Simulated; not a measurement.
# LaF2, a composed functional: a self-consistent calculation at fixed positions

Program: an electronic-structure code (development build), plane waves with its own PAW datasets. The system is an isolated atom, molecule or cluster in a periodic box.

## Input

Lengths are in Å, energies in eV and positions fractional. Keys for the starting density, mixing and convergence are left out.

```yaml
crystal:
  lattice:
    - [11.993704, 0.0, 0.0]
    - [0.0, 11.993704, 0.0]
    - [0.0, 0.0, 11.993704]
  atoms:
    - { symbol: La, position: [0.5, 0.5, 0.5], spin: 1.0 }
    - { symbol: F, position: [0.667248337, 0.5, 0.616025276], spin: 0.0 }
    - { symbol: F, position: [0.332751663, 0.5, 0.616025276], spin: 0.0 }
kpoints:
  mp_grid: { grid: [1, 1, 1], shift: [0.0, 0.0, 0.0] }
magnetization:
  spin_polarized: true
scf:
  occupations: { method: fermi_dirac }
hamiltonian:
  pseudopotentials: { kind: paw }
  xc: { exchange: r2scan, correlation: pbe }
basis:
  ecutwfc: 500
```

## Result

- Free energy: -7884.1424 eV per cell, -2628.0475 eV per atom (its zero depends on the PAW datasets)
- Energy extrapolated to zero smearing: -7884.1386 eV per cell
- Valence electrons: 25
- k-points at the start of the run: 1
- Spin: collinear
- Total spin moment of the cell: about 1.0 μB

Electrons near each atom are the smooth valence density's integral over a sphere (radii in Å: La 1.40, F 0.96). The spheres may overlap, only waves up to 11 Å⁻¹ are summed, and the values aren't ionic charges. The spin moments are the program's own, from other spheres that don't overlap.

| Atom | Electrons | Spin moment, μB |
|---|---|---|
| La 1 | 8.09 | 0.24 |
| F 2 | 6.67 | -0.01 |
| F 3 | 6.67 | -0.01 |

Long-wave Fourier components of the smooth valence density, as its integral over the cell times exp(-iG·r), in electrons:

| h k l | d, Å | Re | Im |
|---|---|---|---|
| 0 0 1 | 11.994 | -20.4 | 9.87 |
| 0 1 0 | 11.994 | -24.0 | 0.00 |
| 1 0 0 | 11.994 | -16.7 | 0.00 |
| 0 1 1 | 8.481 | 19.5 | -9.70 |
| 0 1 -1 | 8.481 | 19.5 | 9.70 |
| 1 0 1 | 8.481 | 14.2 | -4.79 |
| 1 0 -1 | 8.481 | 14.2 | 4.79 |
| 1 1 0 | 8.481 | 15.9 | 0.00 |
| 1 -1 0 | 8.481 | 15.9 | 0.00 |
| 1 1 1 | 6.925 | -13.5 | 4.72 |
| 1 1 -1 | 6.925 | -13.5 | -4.72 |
| 1 -1 1 | 6.925 | -13.5 | 4.72 |
| 1 -1 -1 | 6.925 | -13.5 | -4.72 |
| 0 0 2 | 5.997 | 9.54 | -13.8 |

This state isn't known to be the ground state.
